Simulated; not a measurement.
# Fe3F18Rb6Na3, BLYP: a self-consistent calculation at fixed positions

Program: an electronic-structure code (development build), plane waves with its own PAW datasets. The cell is a slab in vacuum. It was generated, and needn't be a real material.

## Input

Lengths are in Å, energies in eV and positions fractional. Keys for the starting density, mixing and convergence are left out.

```yaml
crystal:
  lattice:
    - [5.845185, 0.0, 0.0]
    - [3.033233, 5.054107, 0.0]
    - [0.0, 0.0, 26.595295]
  atoms:
    - { symbol: Fe, position: [0.228022, 0.184184, 0.114643], spin: 4.0 }
    - { symbol: Fe, position: [0.554565, 0.576398, 0.292166], spin: -4.0 }
    - { symbol: Fe, position: [0.856509, 0.904962, 0.482532], spin: 4.0 }
    - { symbol: F, position: [0.049417, 0.507919, 0.160998], spin: 0.0 }
    - { symbol: F, position: [0.394036, 0.874555, 0.336461], spin: 0.0 }
    - { symbol: F, position: [0.773178, 0.12593, 0.515352], spin: 0.0 }
    - { symbol: F, position: [0.530382, 0.048618, 0.150575], spin: 0.0 }
    - { symbol: F, position: [0.862181, 0.364964, 0.333089], spin: 0.0 }
    - { symbol: F, position: [0.181431, 0.769738, 0.521442], spin: 0.0 }
    - { symbol: F, position: [0.371377, 0.883986, 0.073211], spin: 0.0 }
    - { symbol: F, position: [0.67329, 0.230025, 0.25539], spin: 0.0 }
    - { symbol: F, position: [0.032141, 0.586821, 0.433939], spin: 0.0 }
    - { symbol: F, position: [0.8855, 0.408741, 0.075184], spin: 0.0 }
    - { symbol: F, position: [0.211414, 0.735391, 0.255656], spin: 0.0 }
    - { symbol: F, position: [0.551173, 0.043249, 0.43247], spin: 0.0 }
    - { symbol: F, position: [0.35623, 0.36486, 0.073943], spin: 0.0 }
    - { symbol: F, position: [0.666753, 0.68917, 0.253893], spin: 0.0 }
    - { symbol: F, position: [0.009141, 0.037857, 0.437426], spin: 0.0 }
    - { symbol: F, position: [0.064722, 0.092255, 0.160639], spin: 0.0 }
    - { symbol: F, position: [0.438993, 0.394535, 0.342287], spin: 0.0 }
    - { symbol: F, position: [0.72758, 0.735438, 0.511698], spin: 0.0 }
    - { symbol: Rb, position: [0.549784, 0.536366, 0.15913], spin: 0.0 }
    - { symbol: Rb, position: [0.892114, 0.885856, 0.33948], spin: 0.0 }
    - { symbol: Rb, position: [0.222552, 0.19793, 0.527115], spin: 0.0 }
    - { symbol: Rb, position: [0.891283, 0.879162, 0.063541], spin: 0.0 }
    - { symbol: Rb, position: [0.194863, 0.208473, 0.244237], spin: 0.0 }
    - { symbol: Rb, position: [0.555622, 0.533992, 0.425028], spin: 0.0 }
    - { symbol: Na, position: [0.519222, 0.551699, 0.0209], spin: 0.0 }
    - { symbol: Na, position: [0.897708, 0.885918, 0.212565], spin: 0.0 }
    - { symbol: Na, position: [0.235438, 0.181694, 0.393521], spin: 0.0 }
kpoints:
  mp_grid: { grid: [4, 4, 1], shift: [0.0, 0.0, 0.0] }
magnetization:
  spin_polarized: true
scf:
  occupations: { method: fermi_dirac }
hamiltonian:
  pseudopotentials: { kind: paw }
  xc: blyp
basis:
  ecutwfc: 420
```

## Result

- Free energy: -52225.2132 eV per cell, -1740.8404 eV per atom (its zero depends on the PAW datasets)
- Energy extrapolated to zero smearing: -52225.0940 eV per cell
- Valence electrons: 255
- k-points at the start of the run: 10
- Spin: collinear

Electrons near each atom are the smooth valence density's integral over a sphere (radii in Å: Fe 1.40, F 0.96, Rb 1.40, Na 1.40). The spheres may overlap, only waves up to 11 Å⁻¹ are summed, and the values aren't ionic charges. The spin moments are the program's own, from other spheres that don't overlap.

| Atom | Electrons | Spin moment, μB |
|---|---|---|
| Fe 1 | 16.62 | 3.62 |
| Fe 2 | 17.46 | -3.27 |
| Fe 3 | 18.91 | 0.97 |
| F 4 | 6.72 | 0.08 |
| F 5 | 6.73 | -0.13 |
| F 6 | 7.16 | 0.13 |
| F 7 | 6.76 | 0.14 |
| F 8 | 6.73 | -0.13 |
| F 9 | 6.67 | -0.02 |
| F 10 | 6.75 | 0.10 |
| F 11 | 6.73 | -0.09 |
| F 12 | 6.69 | 0.01 |
| F 13 | 6.71 | 0.07 |
| F 14 | 6.76 | -0.09 |
| F 15 | 6.72 | -0.01 |
| F 16 | 6.73 | 0.08 |
| F 17 | 6.99 | -0.20 |
| F 18 | 6.73 | 0.01 |
| F 19 | 6.78 | 0.13 |
| F 20 | 6.72 | -0.07 |
| F 21 | 6.76 | 0.03 |
| Rb 22 | 7.49 | 0.00 |
| Rb 23 | 7.49 | 0.00 |
| Rb 24 | 7.45 | 0.00 |
| Rb 25 | 7.45 | 0.00 |
| Rb 26 | 7.51 | 0.00 |
| Rb 27 | 7.50 | 0.00 |
| Na 28 | 8.31 | 0.00 |
| Na 29 | 8.69 | 0.00 |
| Na 30 | 8.74 | 0.00 |

Long-wave Fourier components of the smooth valence density, as its integral over the cell times exp(-iG·r), in electrons:

| h k l | d, Å | Re | Im |
|---|---|---|---|
| 0 0 1 | 26.595 | -33.7 | -145 |
| 0 0 2 | 13.298 | 18.1 | -9.58 |
| 0 0 3 | 8.865 | -32.9 | -35.3 |
| 0 0 4 | 6.649 | 17.4 | -19.7 |
| 0 0 5 | 5.319 | -45.7 | -15.1 |
| 1 1 0 | 5.108 | 3.19 | -6.29 |
| 0 1 0 | 5.054 | 11.9 | 2.06 |
| 1 1 1 | 5.016 | -21.6 | -23.5 |
| 1 1 -1 | 5.016 | 7.34 | -16.8 |
| 1 0 0 | 5.012 | -2.08 | 1.32 |
| 0 1 1 | 4.965 | -23.5 | -12.0 |
| 0 1 -1 | 4.965 | -16.9 | -18.4 |
| 1 0 1 | 4.925 | -15.1 | -10.9 |
| 1 0 -1 | 4.925 | -10.4 | -29.2 |

This state isn't known to be the ground state.
